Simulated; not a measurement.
# N4H8MnCl2, a composed functional: a self-consistent calculation at fixed positions

Program: an electronic-structure code (development build), plane waves with its own PAW datasets. The cell is strained, with displaced atoms. It was generated, and needn't be a real material.

## Input

Lengths are in Å, energies in eV and positions fractional. Keys for the starting density, mixing and convergence are left out.

```yaml
crystal:
  lattice:
    - [4.601701, 3.90352, -0.075133]
    - [4.882141, -4.221422, 0.049662]
    - [1.209036, 0.024269, -4.174264]
  atoms:
    - { symbol: "N", position: [0.252948, 0.854342, 0.620688] }
    - { symbol: "N", position: [0.144021, 0.760929, 0.396088] }
    - { symbol: "N", position: [0.74509, 0.147382, 0.396102] }
    - { symbol: "N", position: [0.852439, 0.264539, 0.612409] }
    - { symbol: H, position: [0.325494, 0.981214, 0.493787] }
    - { symbol: H, position: [0.022638, 0.669227, 0.4842] }
    - { symbol: H, position: [0.666402, 0.001929, 0.538555] }
    - { symbol: H, position: [0.99448, 0.31281, 0.480465] }
    - { symbol: Mn, position: [0.006096, 0.992177, 0.008411] }
    - { symbol: Cl, position: [0.258508, 0.26535, 0.014972] }
    - { symbol: Cl, position: [0.718679, 0.723765, 0.997419] }
    - { symbol: H, position: [0.36761, 0.72395, 0.711241] }
    - { symbol: H, position: [0.265012, 0.641897, 0.309269] }
    - { symbol: H, position: [0.599433, 0.278833, 0.300467] }
    - { symbol: H, position: [0.717408, 0.382189, 0.689482] }
kpoints:
  mp_grid: { grid: [3, 3, 4], shift: [0.5, 0.0, 0.5] }
magnetization:
  spin_polarized: false
scf:
  occupations: { method: fermi_dirac, width: 0.0421 }
  lower_state_search: "off"
hamiltonian:
  pseudopotentials: { kind: paw }
  xc: { exchange: { pbe: 0.82, rpbe: 0.18 }, correlation: pbe }
basis:
  ecutwfc: 420
```

## Result

- Free energy: -7725.3083 eV per cell, -515.0206 eV per atom (its zero depends on the PAW datasets)
- Energy extrapolated to zero smearing: -7725.2591 eV per cell
- Valence electrons: 57
- k-points at the start of the run: 18
- Spin: not polarised

Electrons near each atom are the smooth valence density's integral over a sphere (radii in Å: N 1.02, H 0.66, Mn 1.40, Cl 1.28). The spheres may overlap, only waves up to 11 Å⁻¹ are summed, and the values aren't ionic charges.

| Atom | Electrons |
|---|---|
| N 1 | 5.30 |
| N 2 | 5.36 |
| N 3 | 4.99 |
| N 4 | 5.24 |
| H 5 | 1.00 |
| H 6 | 1.04 |
| H 7 | 0.78 |
| H 8 | 1.04 |
| Mn 9 | 14.13 |
| Cl 10 | 6.20 |
| Cl 11 | 6.18 |
| H 12 | 0.85 |
| H 13 | 0.93 |
| H 14 | 0.68 |
| H 15 | 0.86 |

Long-wave Fourier components of the smooth valence density, as its integral over the cell times exp(-iG·r), in electrons:

| h k l | d, Å | Re | Im |
|---|---|---|---|
| 0 1 0 | 6.284 | 17.0 | 0.71 |
| 1 0 0 | 5.838 | 16.6 | -0.74 |
| 1 1 0 | 4.542 | 16.6 | -1.39 |
| 0 0 1 | 4.170 | 6.14 | -0.56 |
| 1 -1 0 | 4.054 | 5.73 | -1.45 |
| 0 1 1 | 3.785 | 6.76 | 0.00 |
| 1 0 1 | 3.776 | 6.76 | -1.34 |
| 1 1 1 | 3.622 | 1.56 | -0.81 |
| 0 1 -1 | 3.229 | 6.18 | 1.14 |
| 0 2 0 | 3.142 | -6.20 | 1.76 |
| 1 0 -1 | 3.107 | 6.12 | 0.11 |
| 1 -1 1 | 2.953 | 26.4 | -1.60 |
| 2 0 0 | 2.919 | -4.99 | -2.07 |
| 1 2 0 | 2.908 | 13.4 | 1.65 |

This state isn't known to be the ground state.
